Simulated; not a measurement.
# In3Rh3Sm3, PBE: a self-consistent calculation at fixed positions

Program: an electronic-structure code (development build), plane waves with its own PAW datasets. The cell is strained, with displaced atoms. It was generated, and needn't be a real material.

## Input

Lengths are in Å, energies in eV and positions fractional. Keys for the starting density, mixing and convergence are left out.

```yaml
crystal:
  lattice:
    - [3.737311, 6.418456, -0.15198]
    - [-3.844107, 6.480115, -0.233651]
    - [0.043234, -0.117861, 3.971961]
  atoms:
    - { symbol: In, position: [0.750423, 0.254319, 0.966501] }
    - { symbol: In, position: [0.236659, 0.037919, 0.009433] }
    - { symbol: In, position: [0.988309, 0.743792, 0.027893] }
    - { symbol: Rh, position: [0.984362, 0.993387, 0.520102] }
    - { symbol: Rh, position: [0.338424, 0.321064, 0.000471] }
    - { symbol: Rh, position: [0.654771, 0.658837, 0.986972] }
    - { symbol: Sm, position: [0.408878, 0.588244, 0.494287] }
    - { symbol: Sm, position: [0.604616, 0.990571, 0.495707] }
    - { symbol: Sm, position: [0.005577, 0.385471, 0.482567] }
kpoints:
  mp_grid: { grid: [3, 3, 5], shift: [0.0, 0.0, 0.0] }
magnetization:
  spin_polarized: false
scf:
  occupations: { method: fermi_dirac }
  lower_state_search: "off"
hamiltonian:
  pseudopotentials: { kind: paw }
  xc: pbe
basis:
  ecutwfc: 420
```

## Result

- Free energy: -60727.8905 eV per cell, -6747.5434 eV per atom (its zero depends on the PAW datasets)
- Energy extrapolated to zero smearing: -60726.7355 eV per cell
- Valence electrons: 138
- k-points at the start of the run: 23
- Spin: not polarised

Electrons near each atom are the smooth valence density's integral over a sphere (radii in Å: In 1.40, Rh 1.40, Sm 1.40). The spheres may overlap, only waves up to 11 Å⁻¹ are summed, and the values aren't ionic charges.

| Atom | Electrons |
|---|---|
| In 1 | 11.69 |
| In 2 | 11.66 |
| In 3 | 11.62 |
| Rh 4 | 16.39 |
| Rh 5 | 16.29 |
| Rh 6 | 16.25 |
| Sm 7 | 13.75 |
| Sm 8 | 13.78 |
| Sm 9 | 13.78 |

Long-wave Fourier components of the smooth valence density, as its integral over the cell times exp(-iG·r), in electrons:

| h k l | d, Å | Re | Im |
|---|---|---|---|
| 0 1 0 | 6.577 | 2.42 | -4.03 |
| 1 0 0 | 6.489 | 2.20 | 2.50 |
| 1 1 0 | 6.440 | 1.06 | -0.05 |
| 0 0 1 | 3.966 | 8.03 | 0.56 |
| 1 -1 0 | 3.790 | 20.9 | 5.51 |
| 1 2 0 | 3.761 | 8.18 | 8.46 |
| 2 1 0 | 3.711 | 13.0 | 1.99 |
| 0 1 -1 | 3.471 | -11.7 | -3.89 |
| 1 1 -1 | 3.470 | -12.2 | -6.31 |
| 1 0 -1 | 3.402 | -6.29 | -0.26 |
| 1 0 1 | 3.366 | -12.6 | -2.41 |
| 0 1 1 | 3.326 | -8.15 | -1.13 |
| 1 1 1 | 3.291 | -9.51 | 1.37 |
| 0 2 0 | 3.288 | 5.24 | -2.49 |

This state isn't known to be the ground state.
